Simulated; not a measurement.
# CO4H4, PBE: a self-consistent calculation at fixed positions

Program: an electronic-structure code (development build), plane waves with its own PAW datasets. The system is an isolated atom, molecule or cluster in a periodic box.

## Input

Lengths are in Å, energies in eV and positions fractional. Keys for the starting density, mixing and convergence are left out.

```yaml
crystal:
  lattice:
    - [15.010209, 0.0, 0.0]
    - [0.0, 15.010209, 0.0]
    - [0.0, 0.0, 15.010209]
  atoms:
    - { symbol: C, position: [0.5, 0.5, 0.5] }
    - { symbol: O, position: [0.551856737, 0.551856737, 0.551856737] }
    - { symbol: H, position: [0.543692635, 0.543692635, 0.615495467] }
    - { symbol: O, position: [0.551856737, 0.448143263, 0.448143263] }
    - { symbol: H, position: [0.591561189, 0.408438811, 0.480241643] }
    - { symbol: O, position: [0.448143263, 0.551856737, 0.448143263] }
    - { symbol: H, position: [0.408438811, 0.591561189, 0.480241643] }
    - { symbol: O, position: [0.448143263, 0.448143263, 0.551856737] }
    - { symbol: H, position: [0.456307365, 0.456307365, 0.615495467] }
kpoints:
  mp_grid: { grid: [1, 1, 1], shift: [0.0, 0.0, 0.0] }
magnetization:
  spin_polarized: false
scf:
  occupations: { method: gaussian, width: 0.0293 }
  lower_state_search: "off"
hamiltonian:
  pseudopotentials: { kind: paw }
  xc: pbe
basis:
  ecutwfc: 420
```

## Result

- Free energy: -2581.7411 eV per cell, -286.8601 eV per atom (its zero depends on the PAW datasets)
- Energy extrapolated to zero smearing: -2581.7411 eV per cell
- Valence electrons: 32
- k-points at the start of the run: 1
- Spin: not polarised

Electrons near each atom are the smooth valence density's integral over a sphere (radii in Å: C 1.06, O 0.95, H 0.66). The spheres may overlap, only waves up to 11 Å⁻¹ are summed, and the values aren't ionic charges.

| Atom | Electrons |
|---|---|
| C 1 | 6.07 |
| O 2 | 6.08 |
| H 3 | 1.04 |
| O 4 | 6.06 |
| H 5 | 1.03 |
| O 6 | 6.06 |
| H 7 | 1.03 |
| O 8 | 6.08 |
| H 9 | 1.04 |

Long-wave Fourier components of the smooth valence density, as its integral over the cell times exp(-iG·r), in electrons:

| h k l | d, Å | Re | Im |
|---|---|---|---|
| 0 0 1 | 15.010 | -29.8 | 0.75 |
| 0 1 0 | 15.010 | -29.9 | 0.00 |
| 1 0 0 | 15.010 | -29.9 | 0.00 |
| 0 1 1 | 10.614 | 27.8 | -0.73 |
| 0 1 -1 | 10.614 | 27.8 | 0.73 |
| 1 0 1 | 10.614 | 27.8 | -0.73 |
| 1 0 -1 | 10.614 | 27.8 | 0.73 |
| 1 1 0 | 10.614 | 28.1 | 0.00 |
| 1 -1 0 | 10.614 | 27.6 | 0.00 |
| 1 1 1 | 8.666 | -26.2 | -0.22 |
| 1 1 -1 | 8.666 | -26.2 | 0.22 |
| 1 -1 1 | 8.666 | -25.7 | 1.63 |
| 1 -1 -1 | 8.666 | -25.7 | -1.63 |
| 0 0 2 | 7.505 | 23.8 | -1.05 |

This state isn't known to be the ground state.
